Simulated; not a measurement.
# F2Te6, a composed functional: a self-consistent calculation at fixed positions

Program: an electronic-structure code (development build), plane waves with its own PAW datasets. The cell is a known structure type with other elements put in, then strained and with its atoms displaced. It was generated, and needn't be a real material.

## Input

Lengths are in Å, energies in eV and positions fractional. Keys for the starting density, mixing and convergence are left out.

```yaml
crystal:
  lattice:
    - [4.020402, -0.01894, -0.03397]
    - [2.066161, -11.948979, -0.229224]
    - [0.033982, -0.071858, -4.132365]
  atoms:
    - { symbol: F, position: [0.34321, 0.331258, 0.222751] }
    - { symbol: F, position: [0.723788, 0.666572, 0.682425] }
    - { symbol: Te, position: [0.189847, 0.580366, 0.313103] }
    - { symbol: Te, position: [0.788809, 0.389342, 0.740302] }
    - { symbol: Te, position: [0.970425, 0.156298, 0.260335] }
    - { symbol: Te, position: [0.96862, 0.848671, 0.72156] }
    - { symbol: Te, position: [0.432353, 0.1578, 0.733428] }
    - { symbol: Te, position: [0.587475, 0.852211, 0.222293] }
kpoints:
  mp_grid: { grid: [5, 2, 4], shift: [0.5, 0.0, 0.5] }
magnetization:
  spin_polarized: false
scf:
  occupations: { method: fermi_dirac, width: 0.0488 }
  lower_state_search: "off"
hamiltonian:
  pseudopotentials: { kind: paw }
  xc: { exchange: { b88: 0.31, rpbe: 0.69 }, correlation: pbe }
basis:
  ecutwfc: 420
```

## Result

- Free energy: -43569.5457 eV per cell, -5446.1932 eV per atom (its zero depends on the PAW datasets)
- Energy extrapolated to zero smearing: -43569.5222 eV per cell
- Valence electrons: 110
- k-points at the start of the run: 20
- Spin: not polarised

Electrons near each atom are the smooth valence density's integral over a sphere (radii in Å: F 0.96, Te 1.40). The spheres may overlap, only waves up to 11 Å⁻¹ are summed, and the values aren't ionic charges.

| Atom | Electrons |
|---|---|
| F 1 | 6.63 |
| F 2 | 6.62 |
| Te 3 | 13.71 |
| Te 4 | 13.72 |
| Te 5 | 14.09 |
| Te 6 | 14.19 |
| Te 7 | 14.09 |
| Te 8 | 14.22 |

Long-wave Fourier components of the smooth valence density, as its integral over the cell times exp(-iG·r), in electrons:

| h k l | d, Å | Re | Im |
|---|---|---|---|
| 0 1 0 | 11.934 | 2.94 | -3.29 |
| 0 2 0 | 5.967 | -16.0 | 2.65 |
| 0 0 1 | 4.130 | -8.70 | 0.33 |
| 0 3 0 | 3.978 | -26.8 | 4.82 |
| 1 1 0 | 3.970 | -8.71 | 6.73 |
| 1 0 0 | 3.958 | 4.76 | 7.01 |
| 0 1 1 | 3.946 | 6.12 | -2.90 |
| 0 1 -1 | 3.861 | 2.05 | -3.46 |
| 1 2 0 | 3.601 | -15.0 | -7.33 |
| 1 -1 0 | 3.575 | 4.07 | 0.62 |
| 0 2 1 | 3.453 | -9.40 | 3.80 |
| 0 2 -1 | 3.341 | 7.52 | 10.5 |
| 1 3 0 | 3.088 | 9.24 | 2.35 |
| 1 -2 0 | 3.061 | 19.7 | -2.25 |

This state isn't known to be the ground state.
